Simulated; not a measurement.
# LiO, r2SCAN: a self-consistent calculation at fixed positions

Program: an electronic-structure code (development build), plane waves with its own PAW datasets. The system is an isolated atom, molecule or cluster in a periodic box.

## Input

Lengths are in Å, energies in eV and positions fractional. Keys for the starting density, mixing and convergence are left out.

```yaml
crystal:
  lattice:
    - [9.416835, 0.0, 0.0]
    - [0.0, 11.682775, 0.0]
    - [0.0, 0.0, 10.164962]
  atoms:
    - { symbol: Li, position: [0.714946, 0.784747, 0.535636] }
    - { symbol: O, position: [0.811272, 0.889081, 0.35552] }
kpoints:
  mp_grid: { grid: [1, 1, 1], shift: [0.0, 0.0, 0.0] }
magnetization:
  spin_polarized: false
scf:
  occupations: { method: fermi_dirac }
  lower_state_search: "off"
hamiltonian:
  pseudopotentials: { kind: paw }
  xc: r2scan
basis:
  ecutwfc: 500
```

## Result

- Free energy: -768.4747 eV per cell, -384.2373 eV per atom (its zero depends on the PAW datasets)
- Energy extrapolated to zero smearing: -768.3555 eV per cell
- Valence electrons: 9
- k-points at the start of the run: 1
- Spin: not polarised

Electrons near each atom are the smooth valence density's integral over a sphere (radii in Å: Li 1.40, O 0.95). The spheres may overlap, only waves up to 11 Å⁻¹ are summed, and the values aren't ionic charges.

| Atom | Electrons |
|---|---|
| Li 1 | 2.16 |
| O 2 | 5.28 |

Long-wave Fourier components of the smooth valence density, as its integral over the cell times exp(-iG·r), in electrons:

| h k l | d, Å | Re | Im |
|---|---|---|---|
| 0 1 0 | 11.683 | 5.52 | 6.35 |
| 0 0 1 | 10.165 | -6.15 | -4.68 |
| 1 0 0 | 9.417 | 1.97 | 8.10 |
| 0 1 1 | 7.669 | -0.69 | -8.22 |
| 0 1 -1 | 7.669 | -6.25 | -0.88 |
| 1 1 0 | 7.332 | -4.08 | 6.00 |
| 1 -1 0 | 7.332 | 7.44 | 3.83 |
| 1 0 1 | 6.908 | 3.09 | -7.48 |
| 1 0 -1 | 6.908 | -5.11 | -3.69 |
| 1 1 1 | 5.946 | 7.67 | -2.52 |
| 1 1 -1 | 5.946 | -1.25 | -4.66 |
| 1 -1 1 | 5.946 | -3.09 | -6.40 |
| 1 -1 -1 | 5.946 | -7.16 | 1.18 |
| 0 2 0 | 5.841 | -0.84 | 6.82 |

This state isn't known to be the ground state.
